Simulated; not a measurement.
# Ni10Yb2, PBE: a self-consistent calculation at fixed positions

Program: an electronic-structure code (development build), plane waves with its own PAW datasets. The cell is disordered. It was generated, and needn't be a real material.

## Input

Lengths are in Å, energies in eV and positions fractional. Keys for the starting density, mixing and convergence are left out.

```yaml
crystal:
  lattice:
    - [5.836752, -0.295076, -1.328977]
    - [-0.319579, 6.334356, -0.245348]
    - [-0.058515, 0.433311, 4.865462]
  atoms:
    - { symbol: Ni, position: [0.401725, 0.87525, 0.464087] }
    - { symbol: Ni, position: [0.859567, 0.840976, 0.674172] }
    - { symbol: Ni, position: [0.372359, 0.34957, 0.849393] }
    - { symbol: Ni, position: [0.349288, 0.645597, 0.094452] }
    - { symbol: Ni, position: [0.742748, 0.078559, 0.297886] }
    - { symbol: Ni, position: [0.620521, 0.097274, 0.808156] }
    - { symbol: Yb, position: [0.162144, 0.286341, 0.301728] }
    - { symbol: Yb, position: [0.672675, 0.454996, 0.490454] }
    - { symbol: Ni, position: [0.77067, 0.753004, 0.107996] }
    - { symbol: Ni, position: [0.299079, 0.000385, 0.994286] }
    - { symbol: Ni, position: [0.992639, 0.192931, 0.758735] }
    - { symbol: Ni, position: [0.131474, 0.610569, 0.63051] }
kpoints:
  mp_grid: { grid: [3, 3, 4], shift: [0.5, 0.0, 0.0] }
magnetization:
  spin_polarized: false
scf:
  occupations: { method: fermi_dirac }
  lower_state_search: "off"
hamiltonian:
  pseudopotentials: { kind: paw }
  xc: pbe
basis:
  ecutwfc: 420
```

## Result

- Free energy: -85983.5381 eV per cell, -7165.2948 eV per atom (its zero depends on the PAW datasets)
- Energy extrapolated to zero smearing: -85983.0507 eV per cell
- Valence electrons: 228
- k-points at the start of the run: 19
- Spin: not polarised

Electrons near each atom are the smooth valence density's integral over a sphere (radii in Å: Ni 1.38, Yb 1.40). The spheres may overlap, only waves up to 11 Å⁻¹ are summed, and the values aren't ionic charges.

| Atom | Electrons |
|---|---|
| Ni 1 | 17.58 |
| Ni 2 | 17.74 |
| Ni 3 | 17.93 |
| Ni 4 | 17.77 |
| Ni 5 | 17.75 |
| Ni 6 | 17.89 |
| Yb 7 | 22.26 |
| Yb 8 | 22.25 |
| Ni 9 | 17.40 |
| Ni 10 | 17.78 |
| Ni 11 | 17.93 |
| Ni 12 | 17.66 |

Long-wave Fourier components of the smooth valence density, as its integral over the cell times exp(-iG·r), in electrons:

| h k l | d, Å | Re | Im |
|---|---|---|---|
| 0 1 0 | 6.319 | 13.8 | -7.26 |
| 1 0 0 | 5.804 | -10.8 | -4.31 |
| 0 0 1 | 4.744 | -7.53 | 12.1 |
| 1 -1 0 | 4.456 | 5.68 | 24.2 |
| 1 0 -1 | 4.183 | -10.9 | -31.8 |
| 1 1 0 | 4.114 | -10.5 | 13.0 |
| 0 1 1 | 3.850 | 24.2 | 4.83 |
| 0 1 -1 | 3.740 | 8.04 | -2.95 |
| 1 -1 -1 | 3.632 | 2.12 | 7.58 |
| 1 1 -1 | 3.360 | 19.2 | 2.43 |
| 1 0 1 | 3.313 | -14.6 | -9.25 |
| 0 2 0 | 3.159 | -10.2 | -4.32 |
| 1 -1 1 | 2.964 | 32.7 | -0.26 |
| 1 1 1 | 2.905 | -35.6 | 14.5 |

This state isn't known to be the ground state.
